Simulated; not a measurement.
# EuC2, PBE +U: a self-consistent calculation at fixed positions

Program: an electronic-structure code (development build), plane waves with its own PAW datasets. The cell is a known structure type with other elements put in, at an estimated volume. It was generated, and needn't be a real material.

## Input

Lengths are in Å, energies in eV and positions fractional. Keys for the starting density, mixing and convergence are left out.

```yaml
crystal:
  lattice:
    - [0.0, 3.975745, 0.0]
    - [3.975745, 0.0, 0.0]
    - [1.987872, 1.987872, -3.320869]
  atoms:
    - { symbol: Eu, position: [0.0, 0.0, 0.0] }
    - { symbol: C, position: [0.403, 0.403, 0.194] }
    - { symbol: C, position: [0.597, 0.597, 0.806] }
kpoints:
  mp_grid: { grid: [5, 5, 5], shift: [0.0, 0.0, 0.0] }
magnetization:
  spin_polarized: false
scf:
  occupations: { method: fermi_dirac, width: 0.0806 }
hamiltonian:
  pseudopotentials: { kind: paw }
  xc: pbe
  hubbard:
    projectors: all-electron-ortho-atomic
    sites: [{ species: Eu, l: f, u_eff: 5.17 }]
basis:
  ecutwfc: 420
```

## Result

- Free energy: -9260.3150 eV per cell, -3086.7717 eV per atom (its zero depends on the PAW datasets)
- Energy extrapolated to zero smearing: -9260.2850 eV per cell
- Valence electrons: 25
- k-points at the start of the run: 63 (the crystal's symmetry wasn't imposed)
- Spin: not polarised

Electrons near each atom are the smooth valence density's integral over a sphere (radii in Å: Eu 1.40, C 1.06). The spheres may overlap, only waves up to 11 Å⁻¹ are summed, and the values aren't ionic charges.

| Atom | Electrons |
|---|---|
| Eu 1 | 14.55 |
| C 2 | 4.15 |
| C 3 | 4.15 |

Eigenvalues of the Hubbard occupation matrices (for one spin):

- Eu 1 4f: 0.00 0.01 0.01 0.16 1.00 1.00 1.00

Long-wave Fourier components of the smooth valence density, as its integral over the cell times exp(-iG·r), in electrons:

| h k l | d, Å | Re | Im |
|---|---|---|---|
| 0 1 0 | 3.411 | 6.23 | 0.00 |
| 1 0 0 | 3.411 | 6.23 | 0.00 |
| 0 1 1 | 3.411 | 6.23 | 0.00 |
| 1 0 1 | 3.411 | 6.23 | 0.00 |
| 0 0 1 | 3.321 | 11.9 | 0.00 |
| 1 -1 0 | 2.811 | 13.5 | 0.00 |
| 1 1 1 | 2.811 | 13.5 | 0.00 |
| 1 1 0 | 2.146 | 7.49 | 0.00 |
| 1 -1 1 | 2.146 | 7.48 | 0.00 |
| 1 -1 -1 | 2.146 | 7.48 | 0.00 |
| 1 1 2 | 2.146 | 7.49 | 0.00 |
| 0 2 1 | 1.988 | 8.22 | 0.00 |
| 2 0 1 | 1.988 | 8.22 | 0.00 |
| 0 1 -1 | 1.934 | 6.02 | 0.00 |

This state isn't known to be the ground state.
